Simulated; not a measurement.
# Tl2YIF4, Hartree-Fock: a self-consistent calculation at fixed positions

Program: an electronic-structure code (development build), plane waves with its own PAW datasets. The cell is a known structure type with other elements put in, at an estimated volume. It was generated, and needn't be a real material.

## Input

Lengths are in Å, energies in eV and positions fractional. Keys for the starting density, mixing and convergence are left out.

```yaml
crystal:
  lattice:
    - [3.950723, 0.0, 0.0]
    - [0.0, 3.950723, 0.0]
    - [0.0, 0.0, 9.681942]
  atoms:
    - { symbol: Tl, position: [0.5, 0.5, 0.7414] }
    - { symbol: Tl, position: [0.5, 0.5, 0.2586] }
    - { symbol: "Y", position: [0.0, 0.0, 0.0] }
    - { symbol: I, position: [0.0, 0.0, 0.5] }
    - { symbol: F, position: [0.5, 0.0, 0.858] }
    - { symbol: F, position: [0.0, 0.5, 0.858] }
    - { symbol: F, position: [0.5, 0.0, 0.142] }
    - { symbol: F, position: [0.0, 0.5, 0.142] }
kpoints:
  mp_grid: { grid: [3, 3, 1], shift: [0, 0, 0] }
magnetization:
  spin_polarized: false
scf:
  occupations: { method: fermi_dirac }
hamiltonian:
  pseudopotentials: { kind: paw }
  xc: hf
basis:
  ecutwfc: 420
```

## Result

The hybrid ran on the mesh above. Its free energy and density were then corrected to a 5×5×2 mesh, by adding the change that a PBE run showed between the two meshes.

- Free energy: -37081.9124 eV per cell, -4635.2390 eV per atom (its zero depends on the PAW datasets)
- Valence electrons: 82
- k-points at the start of the run: 3
- Spin: not polarised

Electrons near each atom are the smooth valence density's integral over a sphere (radii in Å: Tl 1.40, Y 1.40, I 1.40, F 0.96). The spheres may overlap, only waves up to 11 Å⁻¹ are summed, and the values aren't ionic charges.

| Atom | Electrons |
|---|---|
| Tl 1 | 11.37 |
| Tl 2 | 11.37 |
| Y 3 | 8.41 |
| I 4 | 15.16 |
| F 5 | 6.90 |
| F 6 | 6.90 |
| F 7 | 6.90 |
| F 8 | 6.90 |

Long-wave Fourier components of the smooth valence density, as its integral over the cell times exp(-iG·r), in electrons:

| h k l | d, Å | Re | Im |
|---|---|---|---|
| 0 0 1 | 9.682 | 9.30 | 0.00 |
| 0 0 2 | 4.841 | -3.85 | 0.00 |
| 0 1 0 | 3.951 | 1.26 | 0.00 |
| 1 0 0 | 3.951 | 1.26 | 0.00 |
| 0 1 1 | 3.658 | -4.79 | 0.00 |
| 0 1 -1 | 3.658 | -4.79 | 0.00 |
| 1 0 1 | 3.658 | -4.79 | 0.00 |
| 1 0 -1 | 3.658 | -4.79 | 0.00 |
| 0 0 3 | 3.227 | -23.3 | 0.00 |
| 0 1 2 | 3.061 | 29.8 | 0.00 |
| 0 1 -2 | 3.061 | 29.8 | 0.00 |
| 1 0 2 | 3.061 | 29.8 | 0.00 |
| 1 0 -2 | 3.061 | 29.8 | 0.00 |
| 1 1 0 | 2.794 | 5.61 | 0.00 |

This state isn't known to be the ground state.
